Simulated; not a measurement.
# Pt12Gd4, r2SCAN: a self-consistent calculation at fixed positions

Program: an electronic-structure code (development build), plane waves with its own PAW datasets. The cell is strained, with displaced atoms. It was generated, and needn't be a real material.

## Input

Lengths are in Å, energies in eV and positions fractional. Keys for the starting density, mixing and convergence are left out.

```yaml
crystal:
  lattice:
    - [8.261794, 4.129376, 0.021239]
    - [-0.0203, 8.299352, 0.021158]
    - [0.00533, 0.010579, 4.152733]
  atoms:
    - { symbol: Pt, position: [0.999503, 0.263636, 0.515475] }
    - { symbol: Pt, position: [0.987005, 0.753379, 0.526313] }
    - { symbol: Pt, position: [0.503653, 0.000197, 0.494384] }
    - { symbol: Pt, position: [0.510602, 0.502292, 0.52374] }
    - { symbol: Pt, position: [0.243447, 0.38355, 0.486683] }
    - { symbol: Pt, position: [0.262022, 0.872086, 0.48299] }
    - { symbol: Pt, position: [0.735596, 0.126329, 0.48518] }
    - { symbol: Pt, position: [0.738859, 0.622653, 0.495935] }
    - { symbol: Pt, position: [0.251395, 0.132465, 0.011301] }
    - { symbol: Pt, position: [0.248281, 0.623989, 0.040771] }
    - { symbol: Pt, position: [0.750862, 0.371704, 0.994918] }
    - { symbol: Pt, position: [0.748509, 0.883698, 0.026311] }
    - { symbol: Gd, position: [0.008376, 0.995445, 0.021534], spin: 7.0 }
    - { symbol: Gd, position: [0.012185, 0.507535, 0.985423], spin: 7.0 }
    - { symbol: Gd, position: [0.495726, 0.241947, 0.006093], spin: 7.0 }
    - { symbol: Gd, position: [0.493602, 0.756733, 0.99866], spin: 7.0 }
kpoints:
  mp_grid: { grid: [2, 3, 4], shift: [0.5, 0.5, 0.0] }
magnetization:
  spin_polarized: true
scf:
  occupations: { method: fermi_dirac, width: 0.0364 }
  lower_state_search: "off"
hamiltonian:
  pseudopotentials: { kind: paw }
  xc: r2scan
basis:
  ecutwfc: 500
```

## Result

- Free energy: -187841.2987 eV per cell, -11740.0812 eV per atom (its zero depends on the PAW datasets)
- Energy extrapolated to zero smearing: -187841.2729 eV per cell
- Valence electrons: 288
- k-points at the start of the run: 12
- Spin: collinear

Electrons near each atom are the smooth valence density's integral over a sphere (radii in Å: Pt 1.40, Gd 1.40). The spheres may overlap, only waves up to 11 Å⁻¹ are summed, and the values aren't ionic charges. The spin moments are the program's own, from other spheres that don't overlap.

| Atom | Electrons | Spin moment, μB |
|---|---|---|
| Pt 1 | 16.97 | -0.04 |
| Pt 2 | 17.03 | -0.04 |
| Pt 3 | 17.07 | -0.04 |
| Pt 4 | 17.02 | -0.04 |
| Pt 5 | 17.07 | -0.05 |
| Pt 6 | 17.03 | -0.05 |
| Pt 7 | 17.03 | -0.04 |
| Pt 8 | 17.01 | -0.05 |
| Pt 9 | 17.04 | -0.04 |
| Pt 10 | 17.04 | -0.05 |
| Pt 11 | 16.97 | -0.04 |
| Pt 12 | 17.04 | -0.04 |
| Gd 13 | 15.84 | 7.00 |
| Gd 14 | 15.97 | 6.98 |
| Gd 15 | 15.95 | 6.99 |
| Gd 16 | 15.94 | 6.99 |

Long-wave Fourier components of the smooth valence density, as the integral over the cell of the density times exp(-iG·r), in electrons:

| h k l | d, Å | Re | Im |
|---|---|---|---|
| 1 0 0 | 8.272 | -3.37 | -0.35 |
| 0 1 0 | 7.433 | -0.44 | 0.58 |
| 1 1 0 | 7.404 | -4.19 | 1.67 |
| 1 -1 0 | 4.604 | -4.30 | 1.53 |
| 2 1 0 | 4.583 | -3.12 | 6.01 |
| 0 0 1 | 4.153 | -2.83 | -6.30 |
| 1 2 0 | 4.150 | -2.54 | 5.23 |
| 2 0 0 | 4.136 | -2.56 | -5.38 |
| 0 2 0 | 3.716 | 1.06 | 1.53 |
| 1 0 1 | 3.715 | -1.34 | -2.39 |
| 1 0 -1 | 3.707 | 6.03 | -6.27 |
| 2 2 0 | 3.702 | -6.04 | -7.84 |
| 1 1 1 | 3.631 | 4.83 | 2.04 |
| 0 1 1 | 3.631 | 4.41 | -7.25 |

This state isn't known to be the ground state.
